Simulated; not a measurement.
# SrCl2, PBE: a self-consistent calculation at fixed positions

Program: an electronic-structure code (development build), plane waves with its own PAW datasets. The cell matches entry 1541509 of the Crystallography Open Database, at 0.994 times its volume per atom.

## Input

Lengths are in Å, energies in eV and positions fractional. Keys for the starting density, mixing and convergence are left out.

```yaml
crystal:
  lattice:
    - [0.0, 3.47854528, 3.47854528]
    - [3.47854528, 0.0, 3.47854528]
    - [3.47854528, 3.47854528, 0.0]
  atoms:
    - { symbol: Sr, position: [0.0, 0.0, 0.0] }
    - { symbol: Cl, position: [0.25, 0.25, 0.25] }
    - { symbol: Cl, position: [0.75, 0.75, 0.75] }
kpoints:
  mp_grid: { grid: [5, 5, 5], shift: [0.0, 0.0, 0.0] }
magnetization:
  spin_polarized: false
scf:
  occupations: { method: fermi_dirac }
hamiltonian:
  pseudopotentials: { kind: paw }
  xc: pbe
basis:
  ecutwfc: 420
```

## Result

- Free energy: -5710.7197 eV per cell, -1903.5732 eV per atom (its zero depends on the PAW datasets)
- Energy extrapolated to zero smearing: -5710.7197 eV per cell
- Valence electrons: 24
- k-points at the start of the run: 10
- Spin: not polarised

Electrons near each atom are the smooth valence density's integral over a sphere (radii in Å: Sr 1.40, Cl 1.28). The spheres may overlap, only waves up to 11 Å⁻¹ are summed, and the values aren't ionic charges.

| Atom | Electrons |
|---|---|
| Sr 1 | 7.97 |
| Cl 2 | 6.26 |
| Cl 3 | 6.26 |

Long-wave Fourier components of the smooth valence density, as its integral over the cell times exp(-iG·r), in electrons:

| h k l | d, Å | Re | Im |
|---|---|---|---|
| 0 0 1 | 4.017 | 6.11 | 0.00 |
| 0 1 0 | 4.017 | 6.11 | 0.00 |
| 1 0 0 | 4.017 | 6.11 | 0.00 |
| 1 1 1 | 4.017 | 6.11 | 0.00 |
| 0 1 1 | 3.478 | -3.17 | 0.00 |
| 1 0 1 | 3.478 | -3.17 | 0.00 |
| 1 1 0 | 3.478 | -3.17 | 0.00 |
| 0 1 -1 | 2.460 | 8.52 | 0.00 |
| 1 0 -1 | 2.460 | 8.52 | 0.00 |
| 1 1 2 | 2.460 | 8.52 | 0.00 |
| 1 2 1 | 2.460 | 8.52 | 0.00 |
| 1 -1 0 | 2.460 | 8.52 | 0.00 |
| 2 1 1 | 2.460 | 8.52 | 0.00 |
| 0 1 2 | 2.098 | 2.59 | 0.00 |

This state isn't known to be the ground state.
